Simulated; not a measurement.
# F7Al2, r2SCAN: a self-consistent calculation at fixed positions

Program: an electronic-structure code (development build), plane waves with its own PAW datasets. The system is an isolated atom, molecule or cluster in a periodic box.

## Input

Lengths are in Å, energies in eV and positions fractional. Keys for the starting density, mixing and convergence are left out.

```yaml
crystal:
  lattice:
    - [16.934861, 0.0, 0.0]
    - [0.0, 16.934861, 0.0]
    - [0.0, 0.0, 16.934861]
  atoms:
    - { symbol: F, position: [0.5, 0.5, 0.5] }
    - { symbol: Al, position: [0.5, 0.5, 0.597126491] }
    - { symbol: F, position: [0.556669875, 0.58388041, 0.597126491] }
    - { symbol: F, position: [0.5, 0.5, 0.694252982] }
    - { symbol: F, position: [0.58388041, 0.443330125, 0.597126491] }
    - { symbol: F, position: [0.443330125, 0.41611959, 0.597126491] }
    - { symbol: F, position: [0.41611959, 0.556669875, 0.597126491] }
    - { symbol: Al, position: [0.359449715, 0.640550285, 0.597126491] }
    - { symbol: F, position: [0.359449715, 0.640550285, 0.5] }
kpoints:
  mp_grid: { grid: [1, 1, 1], shift: [0.0, 0.0, 0.0] }
magnetization:
  spin_polarized: false
scf:
  occupations: { method: gaussian, width: 0.0206 }
  lower_state_search: "off"
hamiltonian:
  pseudopotentials: { kind: paw }
  xc: r2scan
basis:
  ecutwfc: 500
```

## Result

- Free energy: -6745.9847 eV per cell, -749.5539 eV per atom (its zero depends on the PAW datasets)
- Energy extrapolated to zero smearing: -6745.9725 eV per cell
- Valence electrons: 55
- k-points at the start of the run: 1
- Spin: not polarised

Electrons near each atom are the smooth valence density's integral over a sphere (radii in Å: F 0.96, Al 1.40). The spheres may overlap, only waves up to 11 Å⁻¹ are summed, and the values aren't ionic charges.

| Atom | Electrons |
|---|---|
| F 1 | 6.69 |
| Al 2 | 7.28 |
| F 3 | 6.68 |
| F 4 | 6.71 |
| F 5 | 6.64 |
| F 6 | 6.66 |
| F 7 | 6.86 |
| Al 8 | 3.26 |
| F 9 | 6.74 |

Long-wave Fourier components of the smooth valence density, as its integral over the cell times exp(-iG·r), in electrons:

| h k l | d, Å | Re | Im |
|---|---|---|---|
| 0 0 1 | 16.935 | -43.7 | 25.5 |
| 0 1 0 | 16.935 | -48.1 | 7.03 |
| 1 0 0 | 16.935 | -48.2 | -7.01 |
| 0 1 1 | 11.975 | 36.9 | -29.9 |
| 0 1 -1 | 11.975 | 38.4 | 16.5 |
| 1 0 1 | 11.975 | 38.4 | -16.5 |
| 1 0 -1 | 11.975 | 36.9 | 29.8 |
| 1 1 0 | 11.975 | 48.2 | -0.02 |
| 1 -1 0 | 11.975 | 37.6 | 8.77 |
| 1 1 1 | 9.777 | -38.2 | 21.8 |
| 1 1 -1 | 9.777 | -38.3 | -21.7 |
| 1 -1 1 | 9.777 | -29.1 | 12.3 |
| 1 -1 -1 | 9.777 | -27.2 | -29.0 |
| 0 0 2 | 8.467 | 19.4 | -33.9 |

This state isn't known to be the ground state.
